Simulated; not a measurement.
# Ti2Al2B2, HSE06: a self-consistent calculation at fixed positions

Program: an electronic-structure code (development build), plane waves with its own PAW datasets. The cell is a known structure type with other elements put in, at an estimated volume. It was generated, and needn't be a real material.

## Input

Lengths are in Å, energies in eV and positions fractional. Keys for the starting density, mixing and convergence are left out.

```yaml
crystal:
  lattice:
    - [3.129838, 0.0, 0.0]
    - [0.0, 3.129838, 0.0]
    - [0.0, 0.0, 6.943858]
  atoms:
    - { symbol: Ti, position: [0.25, 0.25, 0.24875] }
    - { symbol: Ti, position: [0.75, 0.75, 0.75125] }
    - { symbol: Al, position: [0.75, 0.25, 0.0] }
    - { symbol: Al, position: [0.25, 0.75, 0.0] }
    - { symbol: B, position: [0.25, 0.25, 0.61556] }
    - { symbol: B, position: [0.75, 0.75, 0.38444] }
kpoints:
  mp_grid: { grid: [4, 4, 2], shift: [0, 0, 0] }
magnetization:
  spin_polarized: false
scf:
  occupations: { method: fermi_dirac, width: 0.0427 }
hamiltonian:
  pseudopotentials: { kind: paw }
  xc: hse06
basis:
  ecutwfc: 420
```

## Result

The hybrid ran on the mesh above. Its free energy and density were then corrected to a 6×6×3 mesh, by adding the change that a PBE run showed between the two meshes.

- Free energy: -6374.9846 eV per cell, -1062.4974 eV per atom (its zero depends on the PAW datasets)
- Valence electrons: 36
- k-points at the start of the run: 12
- Spin: not polarised

Electrons near each atom are the smooth valence density's integral over a sphere (radii in Å: Ti 1.40, Al 1.40, B 1.15). The spheres may overlap, only waves up to 11 Å⁻¹ are summed, and the values aren't ionic charges.

| Atom | Electrons |
|---|---|
| Ti 1 | 11.58 |
| Ti 2 | 11.58 |
| Al 3 | 3.69 |
| Al 4 | 3.69 |
| B 5 | 2.42 |
| B 6 | 2.42 |

Long-wave Fourier components of the smooth valence density, as its integral over the cell times exp(-iG·r), in electrons:

| h k l | d, Å | Re | Im |
|---|---|---|---|
| 0 0 1 | 6.944 | 0.96 | 0.00 |
| 0 0 2 | 3.472 | -14.1 | 0.00 |
| 0 1 1 | 2.853 | -12.4 | 0.00 |
| 0 1 -1 | 2.853 | 12.4 | 0.00 |
| 1 0 1 | 2.853 | -12.4 | 0.00 |
| 1 0 -1 | 2.853 | 12.4 | 0.00 |
| 0 1 2 | 2.325 | -1.75 | 0.00 |
| 0 1 -2 | 2.325 | 1.75 | 0.00 |
| 1 0 2 | 2.325 | -1.75 | 0.00 |
| 1 0 -2 | 2.325 | 1.75 | 0.00 |
| 0 0 3 | 2.315 | 0.74 | 0.00 |
| 1 1 0 | 2.213 | -11.9 | 0.00 |
| 1 -1 0 | 2.213 | 11.9 | 0.00 |
| 1 1 1 | 2.109 | 0.31 | 0.00 |

This state isn't known to be the ground state.
